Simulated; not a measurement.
# Si4Fe4O12, PBE +U: a self-consistent calculation at fixed positions

Program: an electronic-structure code (development build), plane waves with its own PAW datasets. The cell is a known structure type with other elements put in, at an estimated volume. It was generated, and needn't be a real material.

## Input

Lengths are in Å, energies in eV and positions fractional. Keys for the starting density, mixing and convergence are left out.

```yaml
crystal:
  lattice:
    - [2.31512493, 1.33663638, 4.42588123]
    - [-2.31512493, 4.00990913, 0.0]
    - [2.31512493, 6.68318188, -4.42588123]
  atoms:
    - { symbol: Si, position: [0.31536, 0.15768, 0.84232] }
    - { symbol: Si, position: [0.81536, 0.15768, 0.34232] }
    - { symbol: Si, position: [0.18464, 0.84232, 0.65768] }
    - { symbol: Si, position: [0.68464, 0.84232, 0.15768] }
    - { symbol: Fe, position: [0.2194, 0.3597, 0.1403] }
    - { symbol: Fe, position: [0.7194, 0.3597, 0.6403] }
    - { symbol: Fe, position: [0.2806, 0.6403, 0.3597] }
    - { symbol: Fe, position: [0.7806, 0.6403, 0.8597] }
    - { symbol: O, position: [0.14224, 0.95547, 0.41993] }
    - { symbol: O, position: [0.64224, 0.95547, 0.91993] }
    - { symbol: O, position: [0.46349, 0.56217, 0.74118] }
    - { symbol: O, position: [0.96349, 0.56217, 0.24118] }
    - { symbol: O, position: [0.33889, 0.20467, 0.61658] }
    - { symbol: O, position: [0.83889, 0.20467, 0.11658] }
    - { symbol: O, position: [0.35776, 0.04453, 0.08007] }
    - { symbol: O, position: [0.85776, 0.04453, 0.58007] }
    - { symbol: O, position: [0.03651, 0.43783, 0.75882] }
    - { symbol: O, position: [0.53651, 0.43783, 0.25882] }
    - { symbol: O, position: [0.16111, 0.79533, 0.88342] }
    - { symbol: O, position: [0.66111, 0.79533, 0.38342] }
kpoints:
  mp_grid: { grid: [4, 5, 3], shift: [0.5, 0.0, 0.0] }
magnetization:
  spin_polarized: true
scf:
  occupations: { method: gaussian, width: 0.1481 }
hamiltonian:
  pseudopotentials: { kind: paw }
  xc: pbe
  hubbard:
    projectors: all-electron-ortho-atomic
    sites: [{ species: Fe, l: d, u: 3.88, j: 0.95 }]
basis:
  ecutwfc: 420
```

## Result

- Free energy: -27277.2255 eV per cell, -1363.8613 eV per atom (its zero depends on the PAW datasets)
- Energy extrapolated to zero smearing: -27277.2255 eV per cell
- Valence electrons: 152
- k-points at the start of the run: 30 (the crystal's symmetry wasn't imposed)
- Spin: collinear
- Total spin moment of the cell: about 0.0 μB

Electrons near each atom are the smooth valence density's integral over a sphere (radii in Å: Si 1.40, Fe 1.40, O 0.95). The spheres may overlap, only waves up to 11 Å⁻¹ are summed, and the values aren't ionic charges. The spin moments are the program's own, from other spheres that don't overlap.

| Atom | Electrons | Spin moment, μB |
|---|---|---|
| Si 1 | 6.95 | 0.00 |
| Si 2 | 6.95 | 0.00 |
| Si 3 | 6.95 | 0.00 |
| Si 4 | 6.95 | 0.00 |
| Fe 5 | 16.19 | -0.01 |
| Fe 6 | 16.19 | -0.01 |
| Fe 7 | 16.19 | 0.01 |
| Fe 8 | 16.19 | 0.01 |
| O 9 | 5.97 | 0.01 |
| O 10 | 5.97 | 0.01 |
| O 11 | 5.97 | -0.02 |
| O 12 | 5.97 | -0.02 |
| O 13 | 5.97 | 0.00 |
| O 14 | 5.97 | 0.00 |
| O 15 | 5.97 | -0.01 |
| O 16 | 5.97 | -0.01 |
| O 17 | 5.97 | 0.02 |
| O 18 | 5.97 | 0.02 |
| O 19 | 5.97 | 0.00 |
| O 20 | 5.97 | 0.00 |

Long-wave Fourier components of the smooth valence density, as the integral over the cell of the density times exp(-iG·r), in electrons:

| h k l | d, Å | Re | Im |
|---|---|---|---|
| 1 0 -1 | 4.426 | 28.0 | 0.00 |
| 1 0 1 | 3.839 | -22.3 | 0.00 |
| 0 1 0 | 3.839 | -22.4 | 0.00 |
| 0 1 2 | 3.839 | -22.3 | 0.00 |
| 0 0 2 | 3.432 | -18.2 | 0.00 |
| 1 -1 -1 | 3.432 | -18.2 | 0.00 |
| 1 1 1 | 3.432 | -18.2 | 0.00 |
| 1 1 -1 | 2.557 | -35.9 | 0.00 |
| 2 0 0 | 2.557 | -35.9 | 0.00 |
| 1 -1 -3 | 2.557 | -35.7 | 0.00 |
| 1 -1 1 | 2.315 | 19.2 | 0.00 |
| 1 1 3 | 2.315 | 19.1 | 0.00 |
| 0 2 2 | 2.315 | 19.2 | 0.00 |
| 1 0 -3 | 2.214 | 8.66 | 0.00 |

This state isn't known to be the ground state.
